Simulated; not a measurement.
# Li2Si6Pd2, a composed functional: a self-consistent calculation at fixed positions

Program: an electronic-structure code (development build), plane waves with its own PAW datasets. The cell is strained, with displaced atoms. It was generated, and needn't be a real material.

## Input

Lengths are in Å, energies in eV and positions fractional. Keys for the starting density, mixing and convergence are left out.

```yaml
crystal:
  lattice:
    - [-2.038887, 1.950481, 5.309816]
    - [3.990755, 0.148124, -0.092486]
    - [0.296248, 8.216111, -0.046387]
  atoms:
    - { symbol: Li, position: [0.249513, 0.621401, 0.181393] }
    - { symbol: Li, position: [0.25544, 0.603092, 0.6628] }
    - { symbol: Si, position: [0.509983, 0.274468, 0.630129] }
    - { symbol: Si, position: [0.49619, 0.299562, 0.119021] }
    - { symbol: Si, position: [0.514613, 0.779178, 0.863211] }
    - { symbol: Si, position: [0.467849, 0.688121, 0.393484] }
    - { symbol: Pd, position: [0.992339, 0.018214, 0.985564] }
    - { symbol: Pd, position: [0.977526, 0.943268, 0.520033] }
    - { symbol: Si, position: [0.804019, 0.388264, 0.322008] }
    - { symbol: Si, position: [0.760729, 0.382506, 0.829081] }
kpoints:
  mp_grid: { grid: [4, 5, 3], shift: [0.5, 0.5, 0.0] }
magnetization:
  spin_polarized: false
scf:
  occupations: { method: gaussian, width: 0.1484 }
  lower_state_search: "off"
hamiltonian:
  pseudopotentials: { kind: paw }
  xc:
    exchange: { pbe: { weight: 1.0, kappa: 0.889, mu: 0.1968 } }
    correlation: pbe
basis:
  ecutwfc: 420
```

## Result

- Free energy: -18113.3657 eV per cell, -1811.3366 eV per atom (its zero depends on the PAW datasets)
- Energy extrapolated to zero smearing: -18113.3382 eV per cell
- Valence electrons: 66
- k-points at the start of the run: 30
- Spin: not polarised

Electrons near each atom are the smooth valence density's integral over a sphere (radii in Å: Li 1.40, Si 1.40, Pd 1.40). The spheres may overlap, only waves up to 11 Å⁻¹ are summed, and the values aren't ionic charges.

| Atom | Electrons |
|---|---|
| Li 1 | 3.26 |
| Li 2 | 3.35 |
| Si 3 | 3.27 |
| Si 4 | 3.18 |
| Si 5 | 3.31 |
| Si 6 | 3.13 |
| Pd 7 | 16.95 |
| Pd 8 | 16.99 |
| Si 9 | 3.11 |
| Si 10 | 3.51 |

Long-wave Fourier components of the smooth valence density, as its integral over the cell times exp(-iG·r), in electrons:

| h k l | d, Å | Re | Im |
|---|---|---|---|
| 0 0 1 | 7.664 | -0.35 | 4.02 |
| 1 0 1 | 5.313 | -1.12 | 1.52 |
| 1 0 0 | 5.271 | 21.4 | 2.87 |
| 0 0 2 | 3.832 | 22.4 | -1.66 |
| 1 0 2 | 3.810 | 20.1 | 2.65 |
| 1 -1 0 | 3.780 | 22.0 | 0.60 |
| 1 0 -1 | 3.763 | 1.06 | -2.66 |
| 0 1 0 | 3.669 | 18.9 | 3.61 |
| 0 1 1 | 3.604 | 1.18 | -2.89 |
| 1 -1 1 | 3.455 | 0.42 | 6.92 |
| 1 -1 -1 | 3.328 | -0.03 | 1.46 |
| 0 1 -1 | 3.077 | 1.51 | -8.75 |
| 0 1 2 | 2.965 | 24.6 | 2.90 |
| 2 0 1 | 2.819 | 0.73 | -0.10 |

This state isn't known to be the ground state.
